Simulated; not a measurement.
# MoNi2N2H4, HSE06: a self-consistent calculation at fixed positions

Program: an electronic-structure code (development build), plane waves with its own PAW datasets. The cell is a known structure type with other elements put in, at an estimated volume. It was generated, and needn't be a real material.

## Input

Lengths are in Å, energies in eV and positions fractional. Keys for the starting density, mixing and convergence are left out.

```yaml
crystal:
  lattice:
    - [0.0, 3.1187, 0.0]
    - [5.132552, -1.55935, 0.0]
    - [1.31052, 0.0, -4.658284]
  atoms:
    - { symbol: Mo, position: [0.0, 0.0, 0.0] }
    - { symbol: Ni, position: [0.8812, 0.7624, 0.7537] }
    - { symbol: Ni, position: [0.1188, 0.2376, 0.2463] }
    - { symbol: "N", position: [0.6067, 0.2134, 0.7706] }
    - { symbol: "N", position: [0.3933, 0.7866, 0.2294] }
    - { symbol: H, position: [0.61, 0.22, 0.566] }
    - { symbol: H, position: [0.39, 0.78, 0.434] }
    - { symbol: H, position: [0.701, 0.402, 0.7762] }
    - { symbol: H, position: [0.299, 0.598, 0.2238] }
kpoints:
  mp_grid: { grid: [4, 2, 2], shift: [0, 0, 0] }
magnetization:
  spin_polarized: false
scf:
  occupations: { method: methfessel_paxton, width: 0.0276 }
hamiltonian:
  pseudopotentials: { kind: paw }
  xc: hse06
basis:
  ecutwfc: 420
```

## Result

The hybrid ran on the mesh above. Its free energy and density were then corrected to a 6×4×4 mesh, by adding the change that a PBE run showed between the two meshes.

- Free energy: -17457.7854 eV per cell, -1939.7539 eV per atom (its zero depends on the PAW datasets)
- Valence electrons: 64
- k-points at the start of the run: 12
- Spin: not polarised

Electrons near each atom are the smooth valence density's integral over a sphere (radii in Å: Mo 1.40, Ni 1.38, N 1.02, H 0.66). The spheres may overlap, only waves up to 11 Å⁻¹ are summed, and the values aren't ionic charges.

| Atom | Electrons |
|---|---|
| Mo 1 | 14.28 |
| Ni 2 | 18.30 |
| Ni 3 | 18.30 |
| N 4 | 5.56 |
| N 5 | 5.56 |
| H 6 | 1.05 |
| H 7 | 1.05 |
| H 8 | 1.08 |
| H 9 | 1.08 |

Long-wave Fourier components of the smooth valence density, as its integral over the cell times exp(-iG·r), in electrons:

| h k l | d, Å | Re | Im |
|---|---|---|---|
| 0 1 0 | 4.941 | 14.5 | 0.00 |
| 0 0 1 | 4.658 | 11.4 | 0.00 |
| 0 1 1 | 3.968 | -11.7 | 0.00 |
| 0 1 -1 | 3.007 | 27.0 | 0.00 |
| 1 0 0 | 2.974 | 21.0 | 0.00 |
| 1 -1 0 | 2.974 | 21.0 | 0.00 |
| 1 0 1 | 2.605 | -15.0 | 0.00 |
| 1 -1 -1 | 2.605 | -15.0 | 0.00 |
| 0 2 1 | 2.478 | 3.33 | 0.00 |
| 0 2 0 | 2.470 | -24.1 | 0.00 |
| 1 0 -1 | 2.419 | 27.5 | 0.00 |
| 1 -1 1 | 2.419 | 27.5 | 0.00 |
| 0 1 2 | 2.369 | 2.92 | 0.00 |
| 0 0 2 | 2.329 | -23.7 | 0.00 |

This state isn't known to be the ground state.
